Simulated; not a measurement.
# BiF5Cu, PBE +U: a self-consistent calculation at fixed positions

Program: an electronic-structure code (development build), plane waves with its own PAW datasets. The cell is a known structure type with other elements put in, at an estimated volume. It was generated, and needn't be a real material.

## Input

Lengths are in Å, energies in eV and positions fractional. Keys for the starting density, mixing and convergence are left out.

```yaml
crystal:
  lattice:
    - [5.820667, 0.0, 0.0]
    - [0.033803, 5.23492, 0.0]
    - [-0.594263, -1.174711, 3.668555]
  atoms:
    - { symbol: Bi, position: [0.0, 0.0, 0.0] }
    - { symbol: F, position: [0.1389, 0.2717, 0.8031] }
    - { symbol: F, position: [0.8611, 0.7283, 0.1969] }
    - { symbol: F, position: [0.5, 0.5, 0.5] }
    - { symbol: F, position: [0.686, 0.1416, 0.8871] }
    - { symbol: F, position: [0.314, 0.8584, 0.1129] }
    - { symbol: Cu, position: [0.5, 0.5, 0.0] }
kpoints:
  mp_grid: { grid: [3, 4, 5], shift: [0.0, 0.0, 0.5] }
magnetization:
  spin_polarized: false
scf:
  occupations: { method: cold, width: 0.0213 }
  lower_state_search: "off"
hamiltonian:
  pseudopotentials: { kind: paw }
  xc: pbe
  hubbard: { projectors: atomic, sites: [{ species: Cu, l: d, u_eff: 4.5 }] }
basis:
  ecutwfc: 420
```

## Result

- Free energy: -23060.2171 eV per cell, -3294.3167 eV per atom (its zero depends on the PAW datasets)
- Energy extrapolated to zero smearing: -23060.2172 eV per cell
- Valence electrons: 69
- k-points at the start of the run: 31
- Spin: not polarised

Electrons near each atom are the smooth valence density's integral over a sphere (radii in Å: Bi 1.40, F 0.96, Cu 1.40). The spheres may overlap, only waves up to 11 Å⁻¹ are summed, and the values aren't ionic charges.

| Atom | Electrons |
|---|---|
| Bi 1 | 13.01 |
| F 2 | 6.71 |
| F 3 | 6.71 |
| F 4 | 6.67 |
| F 5 | 6.72 |
| F 6 | 6.72 |
| Cu 7 | 18.43 |

Eigenvalues of the Hubbard occupation matrices (for one spin):

- Cu 7 3d: 0.80 0.99 1.00 1.00 1.00

Long-wave Fourier components of the smooth valence density, as its integral over the cell times exp(-iG·r), in electrons:

| h k l | d, Å | Re | Im |
|---|---|---|---|
| 1 0 0 | 5.747 | -8.79 | 0.00 |
| 0 1 0 | 4.986 | -5.75 | 0.00 |
| 1 -1 0 | 3.847 | 27.9 | 0.00 |
| 1 1 0 | 3.690 | 26.3 | 0.00 |
| 0 0 1 | 3.669 | 31.9 | 0.00 |
| 0 1 -1 | 3.510 | -12.4 | 0.00 |
| 1 0 -1 | 3.341 | -3.03 | 0.00 |
| 1 1 -1 | 3.171 | 19.0 | 0.00 |
| 1 0 1 | 2.892 | -0.77 | 0.00 |
| 2 0 0 | 2.874 | 17.7 | 0.00 |
| 1 -1 1 | 2.845 | 1.36 | 0.00 |
| 0 1 1 | 2.600 | 17.2 | 0.00 |
| 2 -1 0 | 2.536 | -0.72 | 0.00 |
| 1 -1 -1 | 2.498 | 18.5 | 0.00 |

This state isn't known to be the ground state.
